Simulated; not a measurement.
# SCoO4, a composed functional: a self-consistent calculation at fixed positions

Program: an electronic-structure code (development build), plane waves with its own PAW datasets. The cell is a known structure type with other elements put in, at an estimated volume. It was generated, and needn't be a real material.

## Input

Lengths are in Å, energies in eV and positions fractional. Keys for the starting density, mixing and convergence are left out.

```yaml
crystal:
  lattice:
    - [0.0, 4.607325, 0.0]
    - [4.607325, 0.0, 0.0]
    - [2.303662, 2.303662, -3.540149]
  atoms:
    - { symbol: S, position: [0.0, 0.0, 0.0] }
    - { symbol: Co, position: [0.75, 0.25, 0.5] }
    - { symbol: O, position: [0.364, 0.002, 0.74] }
    - { symbol: O, position: [0.998, 0.104, 0.26] }
    - { symbol: O, position: [0.896, 0.258, 0.74] }
    - { symbol: O, position: [0.742, 0.636, 0.26] }
kpoints:
  mp_grid: { grid: [5, 5, 5], shift: [0.0, 0.0, 0.0] }
magnetization:
  spin_polarized: false
scf:
  occupations: { method: fermi_dirac }
  lower_state_search: "off"
hamiltonian:
  pseudopotentials: { kind: paw }
  xc: { exchange: rpw86, correlation: pbe }
basis:
  ecutwfc: 420
```

## Result

- Free energy: -8351.6825 eV per cell, -1391.9471 eV per atom (its zero depends on the PAW datasets)
- Energy extrapolated to zero smearing: -8351.5858 eV per cell
- Valence electrons: 47
- k-points at the start of the run: 21
- Spin: not polarised

Electrons near each atom are the smooth valence density's integral over a sphere (radii in Å: S 1.32, Co 1.39, O 0.95). The spheres may overlap, only waves up to 11 Å⁻¹ are summed, and the values aren't ionic charges.

| Atom | Electrons |
|---|---|
| S 1 | 9.11 |
| Co 2 | 20.71 |
| O 3 | 6.07 |
| O 4 | 6.07 |
| O 5 | 6.07 |
| O 6 | 6.07 |

Long-wave Fourier components of the smooth valence density, as the integral over the cell of the density times exp(-iG·r), in electrons:

| h k l | d, Å | Re | Im |
|---|---|---|---|
| 0 1 0 | 3.862 | 8.65 | -18.1 |
| 0 1 1 | 3.862 | 8.65 | 18.1 |
| 1 0 0 | 3.862 | 8.65 | 18.1 |
| 1 0 1 | 3.862 | 8.65 | -18.1 |
| 0 0 1 | 3.540 | -11.7 | 0.00 |
| 1 -1 0 | 3.258 | -9.09 | 0.00 |
| 1 1 1 | 3.258 | -9.09 | 0.00 |
| 1 1 2 | 2.397 | 12.4 | 10.8 |
| 1 -1 1 | 2.397 | 12.4 | -10.8 |
| 1 -1 -1 | 2.397 | 12.4 | 10.8 |
| 1 1 0 | 2.397 | 12.4 | -10.8 |
| 0 2 1 | 2.304 | 4.75 | 0.00 |
| 2 0 1 | 2.304 | 4.75 | 0.00 |
| 0 1 2 | 2.100 | -3.05 | -7.51 |

This state isn't known to be the ground state. Spin polarisation was switched off, and a magnetic state may lie much lower.
